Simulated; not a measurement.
# NH, a composed functional: a self-consistent calculation at fixed positions

Program: an electronic-structure code (development build), plane waves with its own PAW datasets. The system is an isolated atom, molecule or cluster in a periodic box.

## Input

Lengths are in Å, energies in eV and positions fractional. Keys for the starting density, mixing and convergence are left out.

```yaml
crystal:
  lattice:
    - [10.319591, 0.0, 0.0]
    - [0.0, 9.941063, 0.0]
    - [0.0, 0.0, 9.040311]
  atoms:
    - { symbol: "N", position: [0.471207419, 0.544272898, 0.502163518], spin: 2.0 }
    - { symbol: H, position: [0.528792581, 0.455727102, 0.497836482] }
kpoints:
  mp_grid: { grid: [1, 1, 1], shift: [0.0, 0.0, 0.0] }
magnetization:
  spin_polarized: true
scf:
  occupations: { method: gaussian, width: 0.0319 }
hamiltonian:
  pseudopotentials: { kind: paw }
  xc: { exchange: r2scan, correlation: pbesol }
basis:
  ecutwfc: 500
```

## Result

- Free energy: -398.4879 eV per cell, -199.2440 eV per atom (its zero depends on the PAW datasets)
- Energy extrapolated to zero smearing: -398.4879 eV per cell
- Valence electrons: 6
- k-points at the start of the run: 1
- Spin: collinear
- Total spin moment of the cell: about 2.0 μB

Electrons near each atom are the smooth valence density's integral over a sphere (radii in Å: N 1.02, H 0.66). The spheres may overlap, only waves up to 11 Å⁻¹ are summed, and the values aren't ionic charges. The spin moments are the program's own, from other spheres that don't overlap.

| Atom | Electrons | Spin moment, μB |
|---|---|---|
| N 1 | 4.48 | 0.55 |
| H 2 | 0.91 | -0.01 |

Long-wave Fourier components of the smooth valence density, as its integral over the cell times exp(-iG·r), in electrons:

| h k l | d, Å | Re | Im |
|---|---|---|---|
| 1 0 0 | 10.320 | -5.66 | -0.79 |
| 0 1 0 | 9.941 | -5.51 | 1.20 |
| 0 0 1 | 9.040 | -5.70 | 0.06 |
| 1 1 0 | 7.160 | 5.50 | -0.41 |
| 1 -1 0 | 7.160 | 4.91 | 1.84 |
| 1 0 1 | 6.800 | 5.40 | 0.69 |
| 1 0 -1 | 6.800 | 5.37 | 0.80 |
| 0 1 1 | 6.688 | 5.21 | -1.19 |
| 0 1 -1 | 6.688 | 5.26 | -1.08 |
| 1 1 1 | 5.613 | -5.22 | 0.44 |
| 1 1 -1 | 5.613 | -5.24 | 0.33 |
| 1 -1 1 | 5.613 | -4.70 | -1.70 |
| 1 -1 -1 | 5.613 | -4.63 | -1.79 |
| 2 0 0 | 5.160 | 4.78 | 1.36 |

This state isn't known to be the ground state.
